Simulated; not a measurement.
# Au4In6Rb, a composed functional: a self-consistent calculation at fixed positions

Program: an electronic-structure code (development build), plane waves with its own PAW datasets. The cell is a slab in vacuum. It was generated, and needn't be a real material.

## Input

Lengths are in Å, energies in eV and positions fractional. Keys for the starting density, mixing and convergence are left out.

```yaml
crystal:
  lattice:
    - [4.220652, 0.0, 0.0]
    - [-0.024642, 8.231258, 0.0]
    - [0.0, 0.0, 19.396507]
  atoms:
    - { symbol: Au, position: [0.989289, 0.266198, 0.055486] }
    - { symbol: Au, position: [0.529035, 0.454866, 0.246343] }
    - { symbol: Au, position: [0.512177, 0.070681, 0.247536] }
    - { symbol: Au, position: [0.51769, 0.761859, 0.020159] }
    - { symbol: In, position: [0.504457, 0.060453, 0.100792] }
    - { symbol: In, position: [0.502266, 0.476049, 0.100872] }
    - { symbol: In, position: [0.533209, 0.780748, 0.314004] }
    - { symbol: In, position: [0.026221, 0.080988, 0.340695] }
    - { symbol: In, position: [0.005082, 0.480394, 0.342018] }
    - { symbol: In, position: [0.010296, 0.258205, 0.196677] }
    - { symbol: Rb, position: [0.013441, 0.775428, 0.170503] }
kpoints:
  mp_grid: { grid: [4, 3, 1], shift: [0.5, 0.0, 0.0] }
magnetization:
  spin_polarized: false
scf:
  occupations: { method: fermi_dirac }
  lower_state_search: "off"
hamiltonian:
  pseudopotentials: { kind: paw }
  xc: { exchange: r2scan, correlation: pbesol }
basis:
  ecutwfc: 500
```

## Result

- Free energy: -89717.5478 eV per cell, -8156.1407 eV per atom (its zero depends on the PAW datasets)
- Energy extrapolated to zero smearing: -89717.4415 eV per cell
- Valence electrons: 163
- k-points at the start of the run: 6
- Spin: not polarised

Electrons near each atom are the smooth valence density's integral over a sphere (radii in Å: Au 1.40, In 1.40, Rb 1.40). The spheres may overlap, only waves up to 11 Å⁻¹ are summed, and the values aren't ionic charges.

| Atom | Electrons |
|---|---|
| Au 1 | 17.86 |
| Au 2 | 17.93 |
| Au 3 | 18.00 |
| Au 4 | 17.73 |
| In 5 | 11.43 |
| In 6 | 11.41 |
| In 7 | 11.38 |
| In 8 | 11.38 |
| In 9 | 11.35 |
| In 10 | 11.54 |
| Rb 11 | 7.52 |

Long-wave Fourier components of the smooth valence density, as its integral over the cell times exp(-iG·r), in electrons:

| h k l | d, Å | Re | Im |
|---|---|---|---|
| 0 0 1 | 19.396 | 47.1 | -114 |
| 0 0 2 | 9.698 | -29.8 | -24.2 |
| 0 1 0 | 8.231 | -0.71 | -18.4 |
| 0 1 1 | 7.577 | -20.3 | -4.55 |
| 0 1 -1 | 7.577 | 18.8 | -5.38 |
| 0 0 3 | 6.465 | 31.1 | -1.25 |
| 0 1 2 | 6.276 | -15.7 | 15.1 |
| 0 1 -2 | 6.276 | 14.5 | 12.5 |
| 0 1 3 | 5.085 | -0.09 | 16.4 |
| 0 1 -3 | 5.085 | 2.05 | 13.3 |
| 0 0 4 | 4.849 | 16.6 | -42.1 |
| 1 0 0 | 4.221 | -23.3 | 5.84 |
| 0 1 4 | 4.178 | 0.61 | 2.89 |
| 0 1 -4 | 4.178 | 0.96 | 2.99 |

This state isn't known to be the ground state.
